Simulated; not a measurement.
# Zn2C2O6, a composed functional: a self-consistent calculation at fixed positions

Program: an electronic-structure code (development build), plane waves with its own PAW datasets. The cell is strained, with displaced atoms. It was generated, and needn't be a real material.

## Input

Lengths are in Å, energies in eV and positions fractional. Keys for the starting density, mixing and convergence are left out.

```yaml
crystal:
  lattice:
    - [4.62149, -0.019523, 0.035638]
    - [-2.327652, 4.072095, 0.021245]
    - [-2.27802, 1.412427, 4.929065]
  atoms:
    - { symbol: Zn, position: [0.992014, 0.005264, 0.999425] }
    - { symbol: Zn, position: [0.484237, 0.478828, 0.494718] }
    - { symbol: C, position: [0.252047, 0.74518, 0.737654] }
    - { symbol: C, position: [0.745131, 0.236673, 0.255617] }
    - { symbol: O, position: [0.536717, 0.769918, 0.745423] }
    - { symbol: O, position: [0.257632, 0.061546, 0.752276] }
    - { symbol: O, position: [0.987718, 0.46794, 0.759172] }
    - { symbol: O, position: [0.473895, 0.254882, 0.265452] }
    - { symbol: O, position: [0.756008, 0.003359, 0.231105] }
    - { symbol: O, position: [0.041641, 0.525121, 0.245766] }
kpoints:
  mp_grid: { grid: [3, 3, 2], shift: [0, 0, 0] }
magnetization:
  spin_polarized: false
scf:
  occupations: { method: fermi_dirac }
hamiltonian:
  pseudopotentials: { kind: paw }
  xc:
    exchange: pbe
    correlation: pbe
    exx: { coeff: 0.456, omega: 0.114 }
basis:
  ecutwfc: 420
```

## Result

The hybrid ran on the mesh above. Its free energy and density were then corrected to a 5×5×4 mesh, by adding the change that a PBE run showed between the two meshes.

- Free energy: -10541.4011 eV per cell, -1054.1401 eV per atom (its zero depends on the PAW datasets)
- Valence electrons: 68
- k-points at the start of the run: 10
- Spin: not polarised

Electrons near each atom are the smooth valence density's integral over a sphere (radii in Å: Zn 1.40, C 1.06, O 0.95). The spheres may overlap, only waves up to 11 Å⁻¹ are summed, and the values aren't ionic charges.

| Atom | Electrons |
|---|---|
| Zn 1 | 11.53 |
| Zn 2 | 11.60 |
| C 3 | 5.54 |
| C 4 | 5.96 |
| O 5 | 6.09 |
| O 6 | 5.83 |
| O 7 | 6.07 |
| O 8 | 6.01 |
| O 9 | 6.20 |
| O 10 | 5.97 |

Long-wave Fourier components of the smooth valence density, as the integral over the cell of the density times exp(-iG·r), in electrons:

| h k l | d, Å | Re | Im |
|---|---|---|---|
| 0 0 1 | 4.933 | 0.18 | -0.26 |
| 0 1 0 | 3.897 | 0.46 | -3.90 |
| 1 -1 -1 | 3.886 | -0.02 | 1.03 |
| 1 0 0 | 3.886 | -0.09 | -1.14 |
| 0 1 1 | 3.590 | 7.47 | 1.73 |
| 1 -1 0 | 3.546 | 6.93 | 2.08 |
| 1 0 -1 | 3.486 | 8.36 | 1.86 |
| 1 0 1 | 2.748 | 25.7 | 1.85 |
| 1 -1 -2 | 2.720 | 22.8 | -1.60 |
| 0 1 -1 | 2.709 | 24.8 | 0.46 |
| 0 0 2 | 2.466 | -11.0 | 0.39 |
| 0 1 2 | 2.414 | 1.33 | -1.13 |
| 1 -1 1 | 2.390 | -0.45 | 2.22 |
| 1 0 -2 | 2.354 | -0.70 | 0.82 |

This state isn't known to be the ground state.
